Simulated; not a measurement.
# Si2Be, PBE: a self-consistent calculation at fixed positions

Program: an electronic-structure code (development build), plane waves with its own PAW datasets. The cell is a known structure type with other elements put in, then strained and with its atoms displaced. It was generated, and needn't be a real material.

## Input

Lengths are in Å, energies in eV and positions fractional. Keys for the starting density, mixing and convergence are left out.

```yaml
crystal:
  lattice:
    - [3.43568, -0.003263, -0.032098]
    - [-1.720666, 2.917295, 0.023766]
    - [-0.037302, 0.010356, 3.96323]
  atoms:
    - { symbol: Si, position: [0.307035, 0.615619, 0.469789] }
    - { symbol: Si, position: [0.607682, 0.3077, 0.472707] }
    - { symbol: Be, position: [0.993418, 0.992314, 0.984627] }
kpoints:
  mp_grid: { grid: [6, 6, 5], shift: [0.5, 0.5, 0.5] }
magnetization:
  spin_polarized: false
scf:
  occupations: { method: fermi_dirac }
  lower_state_search: "off"
hamiltonian:
  pseudopotentials: { kind: paw }
  xc: pbe
basis:
  ecutwfc: 420
```

## Result

- Free energy: -1358.3449 eV per cell, -452.7816 eV per atom (its zero depends on the PAW datasets)
- Energy extrapolated to zero smearing: -1358.3222 eV per cell
- Valence electrons: 10
- k-points at the start of the run: 90
- Spin: not polarised

Electrons near each atom are the smooth valence density's integral over a sphere (radii in Å: Si 1.40, Be 1.31). The spheres may overlap, only waves up to 11 Å⁻¹ are summed, and the values aren't ionic charges.

| Atom | Electrons |
|---|---|
| Si 1 | 4.56 |
| Si 2 | 4.56 |
| Be 3 | 1.50 |

Long-wave Fourier components of the smooth valence density, as its integral over the cell times exp(-iG·r), in electrons:

| h k l | d, Å | Re | Im |
|---|---|---|---|
| 0 0 1 | 3.963 | -2.99 | -0.63 |
| 1 -1 0 | 2.962 | -0.24 | -0.02 |
| 1 0 0 | 2.957 | -0.82 | -0.35 |
| 0 1 0 | 2.916 | -0.75 | -0.28 |
| 1 -1 -1 | 2.394 | 0.45 | -0.05 |
| 1 0 -1 | 2.386 | 0.76 | 0.04 |
| 1 0 1 | 2.355 | 0.64 | 0.25 |
| 0 1 1 | 2.354 | 0.62 | 0.23 |
| 1 -1 1 | 2.351 | 0.40 | 0.06 |
| 0 1 -1 | 2.343 | 0.64 | 0.02 |
| 0 0 2 | 1.981 | 0.24 | 0.09 |
| 2 -1 0 | 1.718 | -0.50 | -0.14 |
| 1 -2 0 | 1.693 | -0.59 | 0.12 |
| 1 1 0 | 1.690 | -0.41 | -0.21 |

This state isn't known to be the ground state.
